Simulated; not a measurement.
# Ge4W2CaH3, PBE: a self-consistent calculation at fixed positions

Program: an electronic-structure code (development build), plane waves with its own PAW datasets. The cell is a stack of two films. It was generated, and needn't be a real material.

## Input

Lengths are in Å, energies in eV and positions fractional. Keys for the starting density, mixing and convergence are left out.

```yaml
crystal:
  lattice:
    - [4.146238, -0.00188, 0.003814]
    - [-0.587307, 3.335737, -0.003888]
    - [0.009098, -0.009928, 9.873727]
  atoms:
    - { symbol: Ge, position: [0.746152, 0.668055, 0.189135] }
    - { symbol: Ge, position: [0.004532, 0.772873, 0.505265] }
    - { symbol: Ge, position: [0.205754, 0.354309, 0.285929] }
    - { symbol: Ge, position: [0.482737, 0.464484, 0.616747] }
    - { symbol: W, position: [0.335128, 0.892591, 0.030992] }
    - { symbol: W, position: [0.601531, 0.054861, 0.395959] }
    - { symbol: Ca, position: [0.925545, 0.688039, 0.768234] }
    - { symbol: H, position: [0.98692, 0.132988, 0.909375] }
    - { symbol: H, position: [0.463036, 0.181008, 0.7553] }
    - { symbol: H, position: [0.485534, 0.643179, 0.902966] }
kpoints:
  mp_grid: { grid: [5, 5, 2], shift: [0.5, 0.5, 0.0] }
magnetization:
  spin_polarized: false
scf:
  occupations: { method: fermi_dirac }
  lower_state_search: "off"
hamiltonian:
  pseudopotentials: { kind: paw }
  xc: pbe
basis:
  ecutwfc: 420
```

## Result

- Free energy: -39806.6243 eV per cell, -3980.6624 eV per atom (its zero depends on the PAW datasets)
- Energy extrapolated to zero smearing: -39806.5276 eV per cell
- Valence electrons: 97
- k-points at the start of the run: 26
- Spin: not polarised

Electrons near each atom are the smooth valence density's integral over a sphere (radii in Å: Ge 1.40, W 1.40, Ca 1.40, H 0.66). The spheres may overlap, only waves up to 11 Å⁻¹ are summed, and the values aren't ionic charges.

| Atom | Electrons |
|---|---|
| Ge 1 | 13.24 |
| Ge 2 | 13.41 |
| Ge 3 | 13.34 |
| Ge 4 | 13.34 |
| W 5 | 12.22 |
| W 6 | 12.75 |
| Ca 7 | 8.84 |
| H 8 | 0.63 |
| H 9 | 0.65 |
| H 10 | 0.73 |

Long-wave Fourier components of the smooth valence density, as its integral over the cell times exp(-iG·r), in electrons:

| h k l | d, Å | Re | Im |
|---|---|---|---|
| 0 0 1 | 9.874 | -16.2 | -15.3 |
| 0 0 2 | 4.937 | -1.04 | -5.88 |
| 1 0 0 | 4.083 | -4.38 | -0.59 |
| 1 0 1 | 3.775 | -1.91 | -3.14 |
| 1 0 -1 | 3.771 | -1.29 | -5.13 |
| 0 1 0 | 3.336 | -7.68 | 16.2 |
| 0 0 3 | 3.291 | 0.39 | 4.44 |
| 0 1 -1 | 3.162 | 9.21 | 7.95 |
| 0 1 1 | 3.158 | 1.03 | 0.66 |
| 1 0 2 | 3.149 | -0.41 | 0.91 |
| 1 0 -2 | 3.144 | -5.38 | -13.4 |
| 1 -1 0 | 2.836 | 12.3 | -12.5 |
| 0 1 -2 | 2.766 | 6.76 | -4.72 |
| 0 1 2 | 2.761 | 26.8 | 22.0 |

This state isn't known to be the ground state.
